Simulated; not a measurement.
# Mg6Ir2Zn, a composed functional: a self-consistent calculation at fixed positions

Program: an electronic-structure code (development build), plane waves with its own PAW datasets. The cell is a crystal's, with a point defect. It was generated, and needn't be a real material.

## Input

Lengths are in Å, energies in eV and positions fractional. Keys for the starting density, mixing and convergence are left out.

```yaml
crystal:
  lattice:
    - [4.769544, -0.027959, -0.025579]
    - [-2.408985, 4.07999, 0.042472]
    - [-0.046272, 0.062002, 8.733191]
  atoms:
    - { symbol: Mg, position: [0.289166, 0.638409, 0.573802] }
    - { symbol: Mg, position: [0.67042, 0.375108, 0.090102] }
    - { symbol: Mg, position: [0.318436, 0.643986, 0.928802] }
    - { symbol: Mg, position: [0.688825, 0.31791, 0.426205] }
    - { symbol: Mg, position: [0.991588, 0.008452, 0.254478] }
    - { symbol: Mg, position: [0.952176, 0.956743, 0.749451] }
    - { symbol: Ir, position: [0.330671, 0.682965, 0.22487] }
    - { symbol: Ir, position: [0.625029, 0.289869, 0.760085] }
    - { symbol: Zn, position: [0.135795, 0.968134, 0.982081] }
kpoints:
  mp_grid: { grid: [5, 5, 2], shift: [0.0, 0.0, 0.0] }
magnetization:
  spin_polarized: false
scf:
  occupations: { method: fermi_dirac }
  lower_state_search: "off"
hamiltonian:
  pseudopotentials: { kind: paw }
  xc: { exchange: b88, correlation: pbe }
basis:
  ecutwfc: 420
```

## Result

- Free energy: -38834.2371 eV per cell, -4314.9152 eV per atom (its zero depends on the PAW datasets)
- Energy extrapolated to zero smearing: -38834.1571 eV per cell
- Valence electrons: 106
- k-points at the start of the run: 26
- Spin: not polarised

Electrons near each atom are the smooth valence density's integral over a sphere (radii in Å: Mg 1.40, Ir 1.40, Zn 1.40). The spheres may overlap, only waves up to 11 Å⁻¹ are summed, and the values aren't ionic charges.

| Atom | Electrons |
|---|---|
| Mg 1 | 8.86 |
| Mg 2 | 9.11 |
| Mg 3 | 9.26 |
| Mg 4 | 8.88 |
| Mg 5 | 9.13 |
| Mg 6 | 9.28 |
| Ir 7 | 15.87 |
| Ir 8 | 15.82 |
| Zn 9 | 11.61 |

Long-wave Fourier components of the smooth valence density, as its integral over the cell times exp(-iG·r), in electrons:

| h k l | d, Å | Re | Im |
|---|---|---|---|
| 0 0 1 | 8.732 | 14.2 | 0.47 |
| 0 0 2 | 4.366 | -13.9 | -0.86 |
| 1 -1 0 | 4.135 | -9.54 | -8.06 |
| 1 0 0 | 4.093 | -5.27 | -7.26 |
| 0 1 0 | 4.066 | -2.20 | 2.44 |
| 1 -1 -1 | 3.761 | -2.42 | -9.52 |
| 1 -1 1 | 3.714 | 15.6 | -6.37 |
| 1 0 -1 | 3.709 | 9.28 | -7.20 |
| 0 1 1 | 3.706 | 14.6 | 7.49 |
| 1 0 1 | 3.703 | -3.91 | -9.74 |
| 0 1 -1 | 3.666 | -1.87 | 2.02 |
| 1 -1 -2 | 3.027 | -10.5 | -6.97 |
| 0 1 2 | 2.997 | -4.70 | 7.42 |
| 1 0 -2 | 2.989 | -0.62 | -11.2 |

This state isn't known to be the ground state.
